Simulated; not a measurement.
# Pb2Au3Ru, a composed functional: a self-consistent calculation at fixed positions

Program: an electronic-structure code (development build), plane waves with its own PAW datasets. The cell is a crystal's, with a point defect. It was generated, and needn't be a real material.

## Input

Lengths are in Å, energies in eV and positions fractional. Keys for the starting density, mixing and convergence are left out.

```yaml
crystal:
  lattice:
    - [0.00346, 3.972854, 3.980113]
    - [3.987132, -0.004304, 3.987877]
    - [3.976389, 3.969875, 0.006439]
  atoms:
    - { symbol: Pb, position: [0.026032, 0.965647, 0.005373] }
    - { symbol: Pb, position: [0.275475, 0.245483, 0.200352] }
    - { symbol: Au, position: [0.615475, 0.602954, 0.596263] }
    - { symbol: Au, position: [0.187427, 0.556987, 0.613225] }
    - { symbol: Au, position: [0.621641, 0.578676, 0.124215] }
    - { symbol: Ru, position: [0.588552, 0.176479, 0.622973] }
kpoints:
  mp_grid: { grid: [4, 4, 4], shift: [0.0, 0.0, 0.0] }
magnetization:
  spin_polarized: false
scf:
  occupations: { method: fermi_dirac }
  lower_state_search: "off"
hamiltonian:
  pseudopotentials: { kind: paw }
  xc: { exchange: { rpbe: 0.24, slater: 0.76 }, correlation: pbesol }
basis:
  ecutwfc: 420
```

## Result

- Free energy: -67644.7493 eV per cell, -11274.1249 eV per atom (its zero depends on the PAW datasets)
- Energy extrapolated to zero smearing: -67644.6789 eV per cell
- Valence electrons: 101
- k-points at the start of the run: 36
- Spin: not polarised

Electrons near each atom are the smooth valence density's integral over a sphere (radii in Å: Pb 1.40, Au 1.40, Ru 1.40). The spheres may overlap, only waves up to 11 Å⁻¹ are summed, and the values aren't ionic charges.

| Atom | Electrons |
|---|---|
| Pb 1 | 11.90 |
| Pb 2 | 11.95 |
| Au 3 | 18.03 |
| Au 4 | 18.25 |
| Au 5 | 17.94 |
| Ru 6 | 15.41 |

Long-wave Fourier components of the smooth valence density, as its integral over the cell times exp(-iG·r), in electrons:

| h k l | d, Å | Re | Im |
|---|---|---|---|
| 0 1 0 | 4.602 | -23.8 | 2.23 |
| 1 1 1 | 4.596 | -11.6 | -9.36 |
| 1 0 0 | 4.590 | -18.9 | 1.45 |
| 0 0 1 | 4.586 | -8.87 | 6.61 |
| 1 1 0 | 3.981 | 7.87 | 0.20 |
| 0 1 1 | 3.980 | 11.2 | -2.55 |
| 1 0 1 | 3.974 | 10.2 | -0.84 |
| 1 2 1 | 2.820 | 14.2 | 13.2 |
| 1 -1 0 | 2.815 | 19.6 | -4.45 |
| 0 1 -1 | 2.813 | 15.6 | 3.07 |
| 2 1 1 | 2.812 | 12.5 | 2.56 |
| 1 0 -1 | 2.809 | 11.9 | 1.39 |
| 1 1 2 | 2.809 | 13.0 | -4.82 |
| 0 2 1 | 2.403 | 10.5 | 17.4 |

This state isn't known to be the ground state.
